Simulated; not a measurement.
# Cs2TiNaF6, HSE06: a self-consistent calculation at fixed positions

Program: an electronic-structure code (development build), plane waves with its own PAW datasets. The cell is a known structure type with other elements put in, then strained and with its atoms displaced. It was generated, and needn't be a real material.

## Input

Lengths are in Å, energies in eV and positions fractional. Keys for the starting density, mixing and convergence are left out.

```yaml
crystal:
  lattice:
    - [-0.418824, 4.42205, 4.301996]
    - [4.392653, -0.38675, 4.269921]
    - [4.222842, 4.220164, -0.216939]
  atoms:
    - { symbol: Cs, position: [0.250026, 0.255751, 0.240372] }
    - { symbol: Cs, position: [0.754047, 0.753161, 0.746361] }
    - { symbol: Ti, position: [0.008934, 0.005609, 0.993522] }
    - { symbol: Na, position: [0.507487, 0.492459, 0.507438] }
    - { symbol: F, position: [0.780343, 0.221363, 0.213534] }
    - { symbol: F, position: [0.215314, 0.782187, 0.213654] }
    - { symbol: F, position: [0.220243, 0.777977, 0.784329] }
    - { symbol: F, position: [0.772752, 0.218867, 0.792448] }
    - { symbol: F, position: [0.213914, 0.213814, 0.792055] }
    - { symbol: F, position: [0.79446, 0.784781, 0.215851] }
kpoints:
  mp_grid: { grid: [2, 2, 3], shift: [0, 0, 0] }
magnetization:
  spin_polarized: false
scf:
  occupations: { method: fermi_dirac }
hamiltonian:
  pseudopotentials: { kind: paw }
  xc: hse06
basis:
  ecutwfc: 420
```

## Result

The hybrid ran on the mesh above. Its free energy and density were then corrected to a 4×4×4 mesh, by adding the change that a PBE run showed between the two meshes.

- Free energy: -20199.1941 eV per cell, -2019.9194 eV per atom (its zero depends on the PAW datasets)
- Valence electrons: 81
- k-points at the start of the run: 8
- Spin: not polarised

Electrons near each atom are the smooth valence density's integral over a sphere (radii in Å: Cs 1.40, Ti 1.40, Na 1.40, F 0.96). The spheres may overlap, only waves up to 11 Å⁻¹ are summed, and the values aren't ionic charges.

| Atom | Electrons |
|---|---|
| Cs 1 | 6.71 |
| Cs 2 | 6.71 |
| Ti 3 | 11.99 |
| Na 4 | 8.16 |
| F 5 | 6.76 |
| F 6 | 6.77 |
| F 7 | 6.76 |
| F 8 | 6.76 |
| F 9 | 6.81 |
| F 10 | 6.78 |

Long-wave Fourier components of the smooth valence density, as its integral over the cell times exp(-iG·r), in electrons:

| h k l | d, Å | Re | Im |
|---|---|---|---|
| 1 0 0 | 5.401 | 10.3 | -0.13 |
| 0 1 0 | 5.350 | 9.70 | -0.67 |
| 0 0 1 | 5.101 | 11.3 | 0.60 |
| 1 1 1 | 4.774 | 10.1 | -0.15 |
| 0 1 1 | 4.482 | 19.7 | -0.75 |
| 1 0 1 | 4.482 | 19.9 | -1.97 |
| 1 1 0 | 4.386 | 20.3 | 0.30 |
| 1 -1 0 | 3.401 | 12.0 | -1.48 |
| 1 0 -1 | 3.233 | 12.1 | -0.34 |
| 0 1 -1 | 3.211 | 12.0 | -0.92 |
| 2 1 1 | 3.063 | 11.2 | -1.24 |
| 1 2 1 | 3.045 | 10.8 | -0.32 |
| 1 1 2 | 2.979 | 10.7 | -1.33 |
| 1 -1 -1 | 2.837 | -1.33 | 0.03 |

This state isn't known to be the ground state.
